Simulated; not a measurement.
# F11Hf2VNa, a composed functional: a self-consistent calculation at fixed positions

Program: an electronic-structure code (development build), plane waves with its own PAW datasets. The cell is strained, with displaced atoms. It was generated, and needn't be a real material.

## Input

Lengths are in Å, energies in eV and positions fractional. Keys for the starting density, mixing and convergence are left out.

```yaml
crystal:
  lattice:
    - [4.44468, 3.362434, -0.118597]
    - [4.443199, -3.360439, -0.051568]
    - [3.452049, 0.06964, -7.05874]
  atoms:
    - { symbol: F, position: [0.267975, 0.27168, 0.892667] }
    - { symbol: F, position: [0.736597, 0.737768, 0.104572] }
    - { symbol: Hf, position: [0.511012, 0.499562, 0.762914] }
    - { symbol: Hf, position: [0.502652, 0.487577, 0.235104] }
    - { symbol: V, position: [0.003073, 0.992945, 0.499562] }
    - { symbol: F, position: [0.499175, 0.501043, 0.502811] }
    - { symbol: F, position: [0.233305, 0.811864, 0.683748] }
    - { symbol: F, position: [0.195713, 0.78092, 0.305463] }
    - { symbol: F, position: [0.775117, 0.200512, 0.302687] }
    - { symbol: F, position: [0.804027, 0.215977, 0.689354] }
    - { symbol: F, position: [0.335247, 0.66679, 0.001192] }
    - { symbol: F, position: [0.658916, 0.337852, 0.001395] }
    - { symbol: Na, position: [0.998684, 0.981614, 0.007838] }
    - { symbol: F, position: [0.249087, 0.248441, 0.350794] }
    - { symbol: F, position: [0.744282, 0.743525, 0.646498] }
kpoints:
  mp_grid: { grid: [4, 4, 3], shift: [0.5, 0.0, 0.5] }
magnetization:
  spin_polarized: false
scf:
  occupations: { method: fermi_dirac }
  lower_state_search: "off"
hamiltonian:
  pseudopotentials: { kind: paw }
  xc: { exchange: { b88: 0.15, pbe: 0.85 }, correlation: pbesol }
basis:
  ecutwfc: 420
```

## Result

- Free energy: -44817.0349 eV per cell, -2987.8023 eV per atom (its zero depends on the PAW datasets)
- Energy extrapolated to zero smearing: -44816.8362 eV per cell
- Valence electrons: 151
- k-points at the start of the run: 24
- Spin: not polarised

Electrons near each atom are the smooth valence density's integral over a sphere (radii in Å: F 0.96, Hf 1.40, V 1.40, Na 1.40). The spheres may overlap, only waves up to 11 Å⁻¹ are summed, and the values aren't ionic charges.

| Atom | Electrons |
|---|---|
| F 1 | 6.81 |
| F 2 | 6.79 |
| Hf 3 | 24.77 |
| Hf 4 | 24.61 |
| V 5 | 12.29 |
| F 6 | 6.78 |
| F 7 | 6.75 |
| F 8 | 6.75 |
| F 9 | 6.78 |
| F 10 | 6.77 |
| F 11 | 6.78 |
| F 12 | 6.80 |
| Na 13 | 8.51 |
| F 14 | 6.80 |
| F 15 | 6.83 |

Long-wave Fourier components of the smooth valence density, as its integral over the cell times exp(-iG·r), in electrons:

| h k l | d, Å | Re | Im |
|---|---|---|---|
| 0 0 1 | 6.990 | 0.34 | -0.66 |
| 0 1 0 | 5.144 | -32.8 | -0.31 |
| 1 0 0 | 5.101 | -33.8 | 1.48 |
| 1 0 1 | 4.906 | -12.9 | -0.50 |
| 0 1 1 | 4.845 | -13.7 | -0.48 |
| 1 1 1 | 4.412 | 1.59 | 1.20 |
| 1 1 0 | 3.955 | 74.9 | 0.39 |
| 0 1 -1 | 3.678 | -5.92 | 0.67 |
| 1 0 -1 | 3.621 | -5.95 | 1.68 |
| 1 1 2 | 3.541 | -25.0 | -0.58 |
| 0 0 2 | 3.495 | -21.2 | -2.56 |
| 1 0 2 | 3.418 | 58.2 | -1.63 |
| 0 1 2 | 3.365 | 57.5 | 3.06 |
| 1 -1 0 | 3.361 | 56.0 | -4.43 |

This state isn't known to be the ground state.
